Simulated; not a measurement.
# PtAl2, BLYP: a self-consistent calculation at fixed positions

Program: an electronic-structure code (development build), plane waves with its own PAW datasets. The cell is strained, with displaced atoms. It was generated, and needn't be a real material.

## Input

Lengths are in Å, energies in eV and positions fractional. Keys for the starting density, mixing and convergence are left out.

```yaml
crystal:
  lattice:
    - [0.00232, 3.060964, 3.061419]
    - [3.064407, 0.005768, 3.057971]
    - [3.072566, 3.065675, -0.002391]
  atoms:
    - { symbol: Pt, position: [0.008421, 0.045365, 0.005501] }
    - { symbol: Al, position: [0.273181, 0.266891, 0.214254] }
    - { symbol: Al, position: [0.711037, 0.782829, 0.732277] }
kpoints:
  mp_grid: { grid: [5, 5, 5], shift: [0.5, 0.5, 0.5] }
magnetization:
  spin_polarized: false
scf:
  occupations: { method: fermi_dirac, width: 0.0912 }
  lower_state_search: "off"
hamiltonian:
  pseudopotentials: { kind: paw }
  xc: blyp
basis:
  ecutwfc: 420
```

## Result

- Free energy: -13633.0662 eV per cell, -4544.3554 eV per atom (its zero depends on the PAW datasets)
- Energy extrapolated to zero smearing: -13633.0505 eV per cell
- Valence electrons: 24
- k-points at the start of the run: 63
- Spin: not polarised

Electrons near each atom are the smooth valence density's integral over a sphere (radii in Å: Pt 1.40, Al 1.40). The spheres may overlap, only waves up to 11 Å⁻¹ are summed, and the values aren't ionic charges.

| Atom | Electrons |
|---|---|
| Pt 1 | 17.21 |
| Al 2 | 2.13 |
| Al 3 | 2.14 |

Long-wave Fourier components of the smooth valence density, as its integral over the cell times exp(-iG·r), in electrons:

| h k l | d, Å | Re | Im |
|---|---|---|---|
| 0 0 1 | 3.543 | 12.6 | -0.44 |
| 1 1 1 | 3.539 | 11.8 | -4.59 |
| 1 0 0 | 3.535 | 12.1 | -0.70 |
| 0 1 0 | 3.530 | 12.0 | -3.53 |
| 0 1 1 | 3.067 | 9.47 | -3.54 |
| 1 1 0 | 3.061 | 9.41 | -3.59 |
| 1 0 1 | 3.060 | 10.0 | -1.23 |
| 1 1 2 | 2.170 | 6.54 | -2.85 |
| 1 0 -1 | 2.169 | 7.06 | -0.13 |
| 2 1 1 | 2.165 | 6.40 | -2.95 |
| 1 2 1 | 2.165 | 5.60 | -4.36 |
| 0 1 -1 | 2.164 | 6.86 | -1.75 |
| 1 -1 0 | 2.163 | 6.84 | 1.61 |
| 0 1 2 | 1.852 | 5.07 | -1.90 |

This state isn't known to be the ground state.
